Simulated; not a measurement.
# SnSb2Te6K2, a composed functional: a self-consistent calculation at fixed positions

Program: an electronic-structure code (development build), plane waves with its own PAW datasets. The cell is a known structure type with other elements put in, then strained and with its atoms displaced. It was generated, and needn't be a real material.

## Input

Lengths are in Å, energies in eV and positions fractional. Keys for the starting density, mixing and convergence are left out.

```yaml
crystal:
  lattice:
    - [3.661318, 6.315894, 0.041139]
    - [-3.65855, 6.314296, 0.055445]
    - [-0.015342, 0.059806, 7.847781]
  atoms:
    - { symbol: Sn, position: [0.012655, 0.007985, 0.97728] }
    - { symbol: Sb, position: [0.349215, 0.330057, 0.079528] }
    - { symbol: Sb, position: [0.670204, 0.672403, 0.936089] }
    - { symbol: Te, position: [0.105293, 0.207433, 0.219106] }
    - { symbol: Te, position: [0.675751, 0.130172, 0.234211] }
    - { symbol: Te, position: [0.210285, 0.652803, 0.225801] }
    - { symbol: Te, position: [0.865512, 0.786468, 0.797309] }
    - { symbol: Te, position: [0.350633, 0.871202, 0.786393] }
    - { symbol: Te, position: [0.77005, 0.330783, 0.787297] }
    - { symbol: K, position: [0.328779, 0.371057, 0.57698] }
    - { symbol: K, position: [0.684119, 0.657027, 0.389369] }
kpoints:
  mp_grid: { grid: [3, 3, 3], shift: [0.0, 0.5, 0.0] }
magnetization:
  spin_polarized: false
scf:
  occupations: { method: fermi_dirac }
  lower_state_search: "off"
hamiltonian:
  pseudopotentials: { kind: paw }
  xc: { exchange: r2scan, correlation: pbesol }
basis:
  ecutwfc: 500
```

## Result

- Free energy: -64180.2645 eV per cell, -5834.5695 eV per atom (its zero depends on the PAW datasets)
- Energy extrapolated to zero smearing: -64180.2629 eV per cell
- Valence electrons: 158
- k-points at the start of the run: 14
- Spin: not polarised

Electrons near each atom are the smooth valence density's integral over a sphere (radii in Å: Sn 1.40, Sb 1.40, Te 1.40, K 1.40). The spheres may overlap, only waves up to 11 Å⁻¹ are summed, and the values aren't ionic charges.

| Atom | Electrons |
|---|---|
| Sn 1 | 12.43 |
| Sb 2 | 13.59 |
| Sb 3 | 13.80 |
| Te 4 | 14.32 |
| Te 5 | 14.38 |
| Te 6 | 14.43 |
| Te 7 | 14.57 |
| Te 8 | 14.49 |
| Te 9 | 14.38 |
| K 10 | 7.83 |
| K 11 | 7.82 |

Long-wave Fourier components of the smooth valence density, as its integral over the cell times exp(-iG·r), in electrons:

| h k l | d, Å | Re | Im |
|---|---|---|---|
| 0 0 1 | 7.847 | 41.3 | -1.85 |
| 1 0 0 | 6.334 | 2.47 | 3.54 |
| 0 1 0 | 6.332 | 1.52 | -0.41 |
| 1 1 0 | 6.314 | 6.96 | 0.42 |
| 1 1 1 | 4.957 | 28.6 | -3.49 |
| 0 1 1 | 4.954 | -14.6 | 4.34 |
| 1 0 1 | 4.939 | -14.3 | -0.18 |
| 1 0 -1 | 4.919 | 29.2 | 4.00 |
| 0 1 -1 | 4.901 | 33.6 | -1.52 |
| 1 1 -1 | 4.883 | -15.5 | -3.78 |
| 0 0 2 | 3.924 | -35.8 | 9.05 |
| 1 -1 0 | 3.660 | 17.6 | 1.96 |
| 2 1 0 | 3.650 | 16.9 | -4.21 |
| 1 2 0 | 3.648 | 17.8 | -13.7 |

This state isn't known to be the ground state.
